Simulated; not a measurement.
# W2Al2B2, PBE: a self-consistent calculation at fixed positions

Program: an electronic-structure code (development build), plane waves with its own PAW datasets. The cell is strained, with displaced atoms. It was generated, and needn't be a real material.

## Input

Lengths are in Å, energies in eV and positions fractional. Keys for the starting density, mixing and convergence are left out.

```yaml
crystal:
  lattice:
    - [3.231709, 0.004372, 0.012647]
    - [1.606359, -6.996946, -0.035166]
    - [-0.012254, -0.01851, -3.111439]
  atoms:
    - { symbol: W, position: [0.912971, 0.176651, 0.759819] }
    - { symbol: W, position: [0.122667, 0.81145, 0.242457] }
    - { symbol: Al, position: [0.278061, 0.396679, 0.247892] }
    - { symbol: Al, position: [0.711827, 0.579916, 0.757706] }
    - { symbol: B, position: [0.467228, 0.073517, 0.210508] }
    - { symbol: B, position: [0.481266, 0.93368, 0.736849] }
kpoints:
  mp_grid: { grid: [6, 3, 6], shift: [0.0, 0.5, 0.0] }
magnetization:
  spin_polarized: false
scf:
  occupations: { method: fermi_dirac }
  lower_state_search: "off"
hamiltonian:
  pseudopotentials: { kind: paw }
  xc: pbe
basis:
  ecutwfc: 420
```

## Result

- Free energy: -22157.7799 eV per cell, -3692.9633 eV per atom (its zero depends on the PAW datasets)
- Energy extrapolated to zero smearing: -22157.7598 eV per cell
- Valence electrons: 40
- k-points at the start of the run: 56
- Spin: not polarised

Electrons near each atom are the smooth valence density's integral over a sphere (radii in Å: W 1.40, Al 1.40, B 1.15). The spheres may overlap, only waves up to 11 Å⁻¹ are summed, and the values aren't ionic charges.

| Atom | Electrons |
|---|---|
| W 1 | 12.81 |
| W 2 | 12.67 |
| Al 3 | 2.67 |
| Al 4 | 2.57 |
| B 5 | 3.31 |
| B 6 | 3.33 |

Long-wave Fourier components of the smooth valence density, as its integral over the cell times exp(-iG·r), in electrons:

| h k l | d, Å | Re | Im |
|---|---|---|---|
| 0 1 0 | 6.999 | 11.0 | -0.01 |
| 0 2 0 | 3.499 | -8.51 | -0.84 |
| 1 0 0 | 3.151 | 9.02 | -1.92 |
| 1 1 0 | 3.147 | 10.5 | -1.53 |
| 0 0 1 | 3.111 | 1.16 | 0.05 |
| 0 1 1 | 2.856 | 11.6 | 0.22 |
| 0 1 -1 | 2.830 | -10.5 | -0.79 |
| 1 -1 0 | 2.660 | -4.58 | 0.07 |
| 1 2 0 | 2.653 | -1.86 | -0.07 |
| 0 2 1 | 2.339 | 6.19 | 0.34 |
| 0 3 0 | 2.333 | -9.26 | -1.11 |
| 0 2 -1 | 2.312 | -6.60 | -0.99 |
| 1 0 -1 | 2.225 | 6.06 | -0.69 |
| 1 1 -1 | 2.218 | -4.66 | 0.27 |

This state isn't known to be the ground state.
